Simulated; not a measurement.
# B4Ag4O4H4, a composed functional: a self-consistent calculation at fixed positions

Program: an electronic-structure code (development build), plane waves with its own PAW datasets. The cell is a known structure type with other elements put in, at an estimated volume, with no exact symmetry. It was generated, and needn't be a real material.

## Input

Lengths are in Å, energies in eV and positions fractional. Keys for the starting density, mixing and convergence are left out.

```yaml
crystal:
  lattice:
    - [5.53795572, -0.00209782, -0.00075619]
    - [-0.00252266, 6.65969574, 0.00622128]
    - [-2.06333415, 0.00534211, 4.87704408]
  atoms:
    - { symbol: B, position: [0.369073, 0.400663, 0.744026] }
    - { symbol: B, position: [0.11797, 0.880217, 0.246884] }
    - { symbol: B, position: [0.652299, 0.612569, 0.28628] }
    - { symbol: B, position: [0.863007, 0.116343, 0.733379] }
    - { symbol: Ag, position: [0.249437, 0.119489, 0.976299] }
    - { symbol: Ag, position: [0.232418, 0.619864, 0.011409] }
    - { symbol: Ag, position: [0.745458, 0.884092, 0.024852] }
    - { symbol: Ag, position: [0.756088, 0.373233, 0.992219] }
    - { symbol: O, position: [0.157125, 0.346847, 0.169145] }
    - { symbol: O, position: [0.326071, 0.855122, 0.804176] }
    - { symbol: O, position: [0.836688, 0.638257, 0.812182] }
    - { symbol: O, position: [0.65184, 0.135883, 0.18631] }
    - { symbol: H, position: [0.210345, 0.369382, 0.400714] }
    - { symbol: H, position: [0.297594, 0.860001, 0.631224] }
    - { symbol: H, position: [0.783908, 0.627215, 0.617423] }
    - { symbol: H, position: [0.708589, 0.125319, 0.387502] }
kpoints:
  mp_grid: { grid: [4, 3, 4], shift: [0.5, 0.5, 0.5] }
magnetization:
  spin_polarized: false
scf:
  occupations: { method: fermi_dirac }
  lower_state_search: "off"
hamiltonian:
  pseudopotentials: { kind: paw }
  xc: { exchange: { b88: 0.78, rpw86: 0.22 }, correlation: pbe }
basis:
  ecutwfc: 420
```

## Result

- Free energy: -33407.1496 eV per cell, -2087.9468 eV per atom (its zero depends on the PAW datasets)
- Energy extrapolated to zero smearing: -33407.0444 eV per cell
- Valence electrons: 116
- k-points at the start of the run: 24
- Spin: not polarised

Electrons near each atom are the smooth valence density's integral over a sphere (radii in Å: B 1.15, Ag 1.40, O 0.95, H 0.66). The spheres may overlap, only waves up to 11 Å⁻¹ are summed, and the values aren't ionic charges.

| Atom | Electrons |
|---|---|
| B 1 | 2.46 |
| B 2 | 2.55 |
| B 3 | 2.33 |
| B 4 | 2.48 |
| Ag 5 | 18.58 |
| Ag 6 | 18.48 |
| Ag 7 | 18.52 |
| Ag 8 | 18.51 |
| O 9 | 5.76 |
| O 10 | 5.97 |
| O 11 | 5.87 |
| O 12 | 5.88 |
| H 13 | 0.74 |
| H 14 | 1.37 |
| H 15 | 1.13 |
| H 16 | 1.04 |

Long-wave Fourier components of the smooth valence density, as its integral over the cell times exp(-iG·r), in electrons:

| h k l | d, Å | Re | Im |
|---|---|---|---|
| 0 1 0 | 6.660 | 0.83 | -0.69 |
| 1 0 0 | 5.100 | 2.39 | 0.17 |
| 0 0 1 | 4.877 | 68.7 | 0.11 |
| 1 0 -1 | 4.511 | -0.88 | -0.80 |
| 1 1 0 | 4.049 | -4.52 | 0.96 |
| 1 -1 0 | 4.049 | -5.77 | -0.29 |
| 0 1 1 | 3.938 | -6.25 | -2.02 |
| 0 1 -1 | 3.931 | 7.28 | -0.77 |
| 1 -1 -1 | 3.737 | -15.7 | 0.32 |
| 1 1 -1 | 3.732 | -15.3 | 0.31 |
| 0 2 0 | 3.330 | -0.42 | -0.41 |
| 1 0 1 | 2.990 | 4.85 | -0.38 |
| 1 2 0 | 2.788 | -28.6 | -0.08 |
| 1 -2 0 | 2.788 | 27.6 | 1.32 |

This state isn't known to be the ground state.
